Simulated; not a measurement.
# DyS2K, LDA with spin-orbit coupling: a self-consistent calculation at fixed positions

Program: an electronic-structure code (development build), plane waves with its own PAW datasets. The cell is a known structure type with other elements put in, then strained and with its atoms displaced. It was generated, and needn't be a real material.

## Input

Lengths are in Å, energies in eV and positions fractional. Keys for the starting density, mixing and convergence are left out.

```yaml
crystal:
  lattice:
    - [2.010703, 3.584102, 0.027534]
    - [-1.973909, 3.562859, -0.013743]
    - [0.065291, -2.367359, 7.45063]
  atoms:
    - { symbol: Dy, position: [0.519097, 0.497785, 0.4994], spin: 5, spin_axis: [0.48926, 0.87211, 0.0067] }
    - { symbol: S, position: [0.213487, 0.237654, 0.685192] }
    - { symbol: S, position: [0.774195, 0.7628, 0.306324] }
    - { symbol: K, position: [0.997209, 0.000889, 0.998466] }
kpoints:
  mp_grid: { grid: [5, 5, 3], shift: [0.5, 0.5, 0.0] }
magnetization:
  noncollinear: true
  spin_orbit: true
scf:
  occupations: { method: fermi_dirac }
hamiltonian:
  pseudopotentials: { kind: paw_fr }
  xc: lda
basis:
  ecutwfc: 420
```

## Result

- Free energy: -13644.9140 eV per cell, -3411.2285 eV per atom (its zero depends on the PAW datasets)
- Energy extrapolated to zero smearing: -13644.7889 eV per cell
- Valence electrons: 41
- k-points at the start of the run: 75
- Spin: spinor wavefunctions
- Total spin moment of the cell: about (3.9, 2.4, 1.8) μB

Electrons near each atom are the smooth valence density's integral over a sphere (radii in Å: Dy 1.40, S 1.32, K 1.40). The spheres may overlap, only waves up to 11 Å⁻¹ are summed, and the values aren't ionic charges. The spin moments are the program's own, under a smooth weight round each atom that overlaps its neighbours', so an atom can show some of a neighbour's spin and they needn't add up to the total.

| Atom | Electrons | Spin moment (x, y, z), μB |
|---|---|---|
| Dy 1 | 17.79 | 3.62, 2.23, 1.70 |
| S 2 | 5.36 | 0.04, 0.02, 0.02 |
| S 3 | 5.34 | 0.04, 0.02, 0.02 |
| K 4 | 7.83 | 0.00, 0.00, 0.00 |

Long-wave Fourier components of the smooth valence density, as the integral over the cell of the density times exp(-iG·r), in electrons:

| h k l | d, Å | Re | Im |
|---|---|---|---|
| 0 0 1 | 7.454 | -14.2 | -0.11 |
| 0 0 2 | 3.727 | 15.0 | -0.06 |
| 1 1 -1 | 3.526 | -7.28 | 1.55 |
| 1 0 0 | 3.464 | -6.67 | 1.80 |
| 0 1 0 | 3.415 | -7.46 | -0.22 |
| 1 1 0 | 3.407 | 12.9 | -1.62 |
| 0 1 -1 | 3.324 | 12.9 | 0.22 |
| 1 0 -1 | 3.317 | 12.6 | -1.70 |
| 1 1 -2 | 3.006 | 22.3 | -1.53 |
| 1 0 1 | 2.991 | 21.9 | -1.01 |
| 0 1 1 | 2.924 | 21.8 | 0.36 |
| 1 1 1 | 2.797 | -4.31 | 1.51 |
| 0 1 -2 | 2.760 | -4.29 | -0.35 |
| 1 0 -2 | 2.728 | -4.61 | 1.46 |

This state isn't known to be the ground state. An open f shell has many self-consistent states, and a run often ends in a higher one.
